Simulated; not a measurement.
# Si2EuAu2, r2SCAN +U: a self-consistent calculation at fixed positions

Program: an electronic-structure code (development build), plane waves with its own PAW datasets. The cell is strained, with displaced atoms. It was generated, and needn't be a real material.

## Input

Lengths are in Å, energies in eV and positions fractional. Keys for the starting density, mixing and convergence are left out.

```yaml
crystal:
  lattice:
    - [-0.076184, 4.136377, 0.05041]
    - [4.40551, -0.076184, 0.153255]
    - [1.986849, 1.971609, -4.979352]
  atoms:
    - { symbol: Si, position: [0.417091, 0.377379, 0.229723] }
    - { symbol: Si, position: [0.611339, 0.622842, 0.752093] }
    - { symbol: Eu, position: [0.000457, 0.002753, 0.021629] }
    - { symbol: Au, position: [0.765389, 0.234737, 0.501766] }
    - { symbol: Au, position: [0.267084, 0.759844, 0.49759] }
kpoints:
  mp_grid: { grid: [5, 4, 4], shift: [0.5, 0.0, 0.5] }
magnetization:
  spin_polarized: true
scf:
  occupations: { method: fermi_dirac }
hamiltonian:
  pseudopotentials: { kind: paw }
  xc: r2scan
  hubbard:
    projectors: all-electron-ortho-atomic
    sites: [{ species: Eu, l: f, u_eff: 7.21 }]
basis:
  ecutwfc: 500
```

## Result

- Free energy: -36387.2579 eV per cell, -7277.4516 eV per atom (its zero depends on the PAW datasets)
- Energy extrapolated to zero smearing: -36387.2253 eV per cell
- Valence electrons: 63
- k-points at the start of the run: 40
- Spin: collinear
- Total spin moment of the cell: about 7.1 μB

Electrons near each atom are the smooth valence density's integral over a sphere (radii in Å: Si 1.40, Eu 1.40, Au 1.40). The spheres may overlap, only waves up to 11 Å⁻¹ are summed, and the values aren't ionic charges. The spin moments are the program's own, from other spheres that don't overlap.

| Atom | Electrons | Spin moment, μB |
|---|---|---|
| Si 1 | 3.60 | -0.01 |
| Si 2 | 3.68 | -0.01 |
| Eu 3 | 14.95 | 6.92 |
| Au 4 | 18.14 | -0.01 |
| Au 5 | 18.16 | 0.00 |

Eigenvalues of the Hubbard occupation matrices (spin up; spin down):

- Eu 3 4f: 0.99 0.99 0.99 0.99 0.99 0.99 1.00; 0.00 0.00 0.00 0.00 0.00 0.00 0.00

Long-wave Fourier components of the smooth valence density, as its integral over the cell times exp(-iG·r), in electrons:

| h k l | d, Å | Re | Im |
|---|---|---|---|
| 0 0 1 | 5.071 | -17.9 | -1.89 |
| 0 1 0 | 4.140 | 11.6 | -0.18 |
| 0 1 1 | 3.933 | 7.08 | -2.02 |
| 1 0 0 | 3.862 | 8.62 | 0.25 |
| 1 0 1 | 3.794 | 9.09 | -1.52 |
| 1 -1 0 | 3.068 | -11.5 | 2.79 |
| 1 1 1 | 2.957 | -11.5 | 0.36 |
| 0 1 -1 | 2.776 | 8.12 | 1.00 |
| 1 -1 1 | 2.661 | 29.2 | -3.50 |
| 1 0 -1 | 2.650 | 9.65 | 1.02 |
| 1 1 0 | 2.631 | 29.4 | -1.94 |
| 0 1 2 | 2.593 | 9.91 | -2.31 |
| 1 -1 -1 | 2.591 | 28.7 | -1.22 |
| 1 0 2 | 2.585 | 9.38 | -2.31 |

This state isn't known to be the ground state.
